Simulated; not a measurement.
# Pd2Se2Sn2, a composed functional: a self-consistent calculation at fixed positions

Program: an electronic-structure code (development build), plane waves with its own PAW datasets. The cell is a known structure type with other elements put in, at an estimated volume. It was generated, and needn't be a real material.

## Input

Lengths are in Å, energies in eV and positions fractional. Keys for the starting density, mixing and convergence are left out.

```yaml
crystal:
  lattice:
    - [3.838444, 0.0, 0.0]
    - [0.0, 3.838444, 0.0]
    - [0.0, 0.0, 8.566587]
  atoms:
    - { symbol: Pd, position: [0.0, 0.5, 0.263], spin: 1.0 }
    - { symbol: Pd, position: [0.5, 0.0, 0.737], spin: -1.0 }
    - { symbol: Se, position: [0.0, 0.5, 0.62] }
    - { symbol: Se, position: [0.5, 0.0, 0.38] }
    - { symbol: Sn, position: [0.0, 0.0, 0.0] }
    - { symbol: Sn, position: [0.5, 0.5, 0.0] }
kpoints:
  mp_grid: { grid: [3, 3, 1], shift: [0, 0, 0] }
magnetization:
  spin_polarized: true
scf:
  occupations: { method: fermi_dirac }
hamiltonian:
  pseudopotentials: { kind: paw }
  xc: { preset: r2scan0, exx: 0.128 }
basis:
  ecutwfc: 500
```

## Result

The hybrid ran on the mesh above. Its free energy and density were then corrected to a 5×5×2 mesh, by adding the change that an r2SCAN run showed between the two meshes.

- Free energy: -37001.2372 eV per cell, -6166.8729 eV per atom (its zero depends on the PAW datasets)
- Valence electrons: 96
- k-points at the start of the run: 3
- Spin: collinear
- Total spin moment of the cell: about 0.0 μB

Electrons near each atom are the smooth valence density's integral over a sphere (radii in Å: Pd 1.40, Se 1.40, Sn 1.40). The spheres may overlap, only waves up to 11 Å⁻¹ are summed, and the values aren't ionic charges. The spin moments are the program's own, from other spheres that don't overlap.

| Atom | Electrons | Spin moment, μB |
|---|---|---|
| Pd 1 | 17.11 | 0.11 |
| Pd 2 | 17.11 | -0.11 |
| Se 3 | 14.73 | -0.42 |
| Se 4 | 14.73 | 0.42 |
| Sn 5 | 12.48 | 0.00 |
| Sn 6 | 12.48 | 0.00 |

Long-wave Fourier components of the smooth valence density, as its integral over the cell times exp(-iG·r), in electrons:

| h k l | d, Å | Re | Im |
|---|---|---|---|
| 0 0 1 | 8.567 | 0.88 | 0.00 |
| 0 0 2 | 4.283 | -6.08 | 0.00 |
| 0 1 1 | 3.503 | 0.00 | 9.67 |
| 0 1 -1 | 3.503 | 0.00 | -9.67 |
| 1 0 1 | 3.503 | 0.00 | -9.67 |
| 1 0 -1 | 3.503 | 0.00 | 9.67 |
| 0 1 2 | 2.859 | 0.00 | 17.4 |
| 0 1 -2 | 2.859 | 0.00 | -17.4 |
| 1 0 2 | 2.859 | 0.00 | -17.4 |
| 1 0 -2 | 2.859 | 0.00 | 17.4 |
| 0 0 3 | 2.856 | 34.4 | 0.00 |
| 1 1 0 | 2.714 | -26.8 | 0.00 |
| 1 -1 0 | 2.714 | -26.8 | 0.00 |
| 1 1 1 | 2.587 | 29.9 | 0.00 |

This state isn't known to be the ground state.
